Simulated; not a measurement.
# SrCo2Sb2O8, PBE: a self-consistent calculation at fixed positions

Program: an electronic-structure code (development build), plane waves with its own PAW datasets. The cell is a known structure type with other elements put in, then strained and with its atoms displaced. It was generated, and needn't be a real material.

## Input

Lengths are in Å, energies in eV and positions fractional. Keys for the starting density, mixing and convergence are left out.

```yaml
crystal:
  lattice:
    - [5.133527, -0.057254, 0.116069]
    - [-2.616347, 4.210721, 0.041523]
    - [0.214573, -2.608277, 8.193078]
  atoms:
    - { symbol: Sr, position: [0.975022, 0.998223, 0.998959] }
    - { symbol: Co, position: [0.188774, 0.34651, 0.507389] }
    - { symbol: Co, position: [0.828299, 0.644542, 0.488839] }
    - { symbol: Sb, position: [0.401227, 0.839613, 0.260012] }
    - { symbol: Sb, position: [0.571489, 0.182529, 0.728877] }
    - { symbol: O, position: [0.392552, 0.720036, 0.066498] }
    - { symbol: O, position: [0.611295, 0.272436, 0.925281] }
    - { symbol: O, position: [0.113088, 0.561384, 0.350359] }
    - { symbol: O, position: [0.810632, 0.915186, 0.334805] }
    - { symbol: O, position: [0.460523, 0.210281, 0.339472] }
    - { symbol: O, position: [0.885153, 0.416275, 0.652865] }
    - { symbol: O, position: [0.180507, 0.066387, 0.643955] }
    - { symbol: O, position: [0.594082, 0.811073, 0.651125] }
kpoints:
  mp_grid: { grid: [4, 5, 3], shift: [0.5, 0.5, 0.0] }
magnetization:
  spin_polarized: false
scf:
  occupations: { method: fermi_dirac }
  lower_state_search: "off"
hamiltonian:
  pseudopotentials: { kind: paw }
  xc: pbe
basis:
  ecutwfc: 420
```

## Result

- Free energy: -31291.2937 eV per cell, -2407.0226 eV per atom (its zero depends on the PAW datasets)
- Energy extrapolated to zero smearing: -31291.1368 eV per cell
- Valence electrons: 122
- k-points at the start of the run: 30
- Spin: not polarised

Electrons near each atom are the smooth valence density's integral over a sphere (radii in Å: Sr 1.40, Co 1.39, Sb 1.40, O 0.95). The spheres may overlap, only waves up to 11 Å⁻¹ are summed, and the values aren't ionic charges.

| Atom | Electrons |
|---|---|
| Sr 1 | 7.90 |
| Co 2 | 16.56 |
| Co 3 | 16.73 |
| Sb 4 | 15.95 |
| Sb 5 | 15.78 |
| O 6 | 5.98 |
| O 7 | 5.94 |
| O 8 | 5.88 |
| O 9 | 5.62 |
| O 10 | 5.96 |
| O 11 | 5.98 |
| O 12 | 5.72 |
| O 13 | 5.74 |

Long-wave Fourier components of the smooth valence density, as its integral over the cell times exp(-iG·r), in electrons:

| h k l | d, Å | Re | Im |
|---|---|---|---|
| 0 0 1 | 8.246 | -35.6 | -0.70 |
| 1 -1 0 | 4.340 | -4.84 | -2.55 |
| 1 0 0 | 4.305 | -6.04 | 0.72 |
| 1 -1 1 | 4.181 | 2.68 | 4.49 |
| 0 0 2 | 4.123 | 8.89 | -1.03 |
| 0 1 -1 | 4.089 | -5.14 | 1.97 |
| 0 1 0 | 4.015 | 0.76 | -1.47 |
| 1 0 -1 | 4.005 | -0.07 | 1.24 |
| 1 0 1 | 3.652 | -25.5 | 0.52 |
| 1 -1 -1 | 3.571 | -21.0 | 1.10 |
| 0 1 -2 | 3.390 | -23.7 | 2.66 |
| 1 -1 2 | 3.320 | 38.0 | 1.78 |
| 0 1 1 | 3.268 | 37.7 | 1.04 |
| 1 0 -2 | 3.160 | 29.9 | -1.01 |

This state isn't known to be the ground state.
